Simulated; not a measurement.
# La2Fe2P2O2, PBE: a self-consistent calculation at fixed positions

Program: an electronic-structure code (development build), plane waves with its own PAW datasets. The cell is a known structure type with other elements put in, at an estimated volume. It was generated, and needn't be a real material.

## Input

Lengths are in Å, energies in eV and positions fractional. Keys for the starting density, mixing and convergence are left out.

```yaml
crystal:
  lattice:
    - [4.020951, 0.0, 0.0]
    - [0.0, 4.020951, 0.0]
    - [0.0, 0.0, 8.709755]
  atoms:
    - { symbol: La, position: [0.25, 0.25, 0.14154] }
    - { symbol: La, position: [0.75, 0.75, 0.85846] }
    - { symbol: Fe, position: [0.75, 0.25, 0.5] }
    - { symbol: Fe, position: [0.25, 0.75, 0.5] }
    - { symbol: P, position: [0.25, 0.25, 0.6512] }
    - { symbol: P, position: [0.75, 0.75, 0.3488] }
    - { symbol: O, position: [0.75, 0.25, 0.0] }
    - { symbol: O, position: [0.25, 0.75, 0.0] }
kpoints:
  mp_grid: { grid: [5, 5, 2], shift: [0.5, 0.5, 0.5] }
magnetization:
  spin_polarized: false
scf:
  occupations: { method: fermi_dirac }
  lower_state_search: "off"
hamiltonian:
  pseudopotentials: { kind: paw }
  xc: pbe
basis:
  ecutwfc: 420
```

## Result

- Free energy: -24117.2021 eV per cell, -3014.6503 eV per atom (its zero depends on the PAW datasets)
- Energy extrapolated to zero smearing: -24117.1263 eV per cell
- Valence electrons: 76
- k-points at the start of the run: 6
- Spin: not polarised

Electrons near each atom are the smooth valence density's integral over a sphere (radii in Å: La 1.40, Fe 1.40, P 1.39, O 0.95). The spheres may overlap, only waves up to 11 Å⁻¹ are summed, and the values aren't ionic charges.

| Atom | Electrons |
|---|---|
| La 1 | 8.30 |
| La 2 | 8.30 |
| Fe 3 | 15.68 |
| Fe 4 | 15.68 |
| P 5 | 4.61 |
| P 6 | 4.61 |
| O 7 | 5.72 |
| O 8 | 5.72 |

Long-wave Fourier components of the smooth valence density, as its integral over the cell times exp(-iG·r), in electrons:

| h k l | d, Å | Re | Im |
|---|---|---|---|
| 0 0 1 | 8.710 | -12.1 | 0.00 |
| 0 0 2 | 4.355 | 33.0 | 0.00 |
| 0 1 1 | 3.651 | -4.22 | 0.00 |
| 0 1 -1 | 3.651 | 4.22 | 0.00 |
| 1 0 1 | 3.651 | -4.22 | 0.00 |
| 1 0 -1 | 3.651 | 4.22 | 0.00 |
| 0 1 2 | 2.954 | -10.9 | 0.00 |
| 0 1 -2 | 2.954 | 10.9 | 0.00 |
| 1 0 2 | 2.954 | -10.9 | 0.00 |
| 1 0 -2 | 2.954 | 10.9 | 0.00 |
| 0 0 3 | 2.903 | -17.1 | 0.00 |
| 1 1 0 | 2.843 | 20.4 | 0.00 |
| 1 -1 0 | 2.843 | -20.4 | 0.00 |
| 1 1 1 | 2.703 | -15.6 | 0.00 |

This state isn't known to be the ground state.
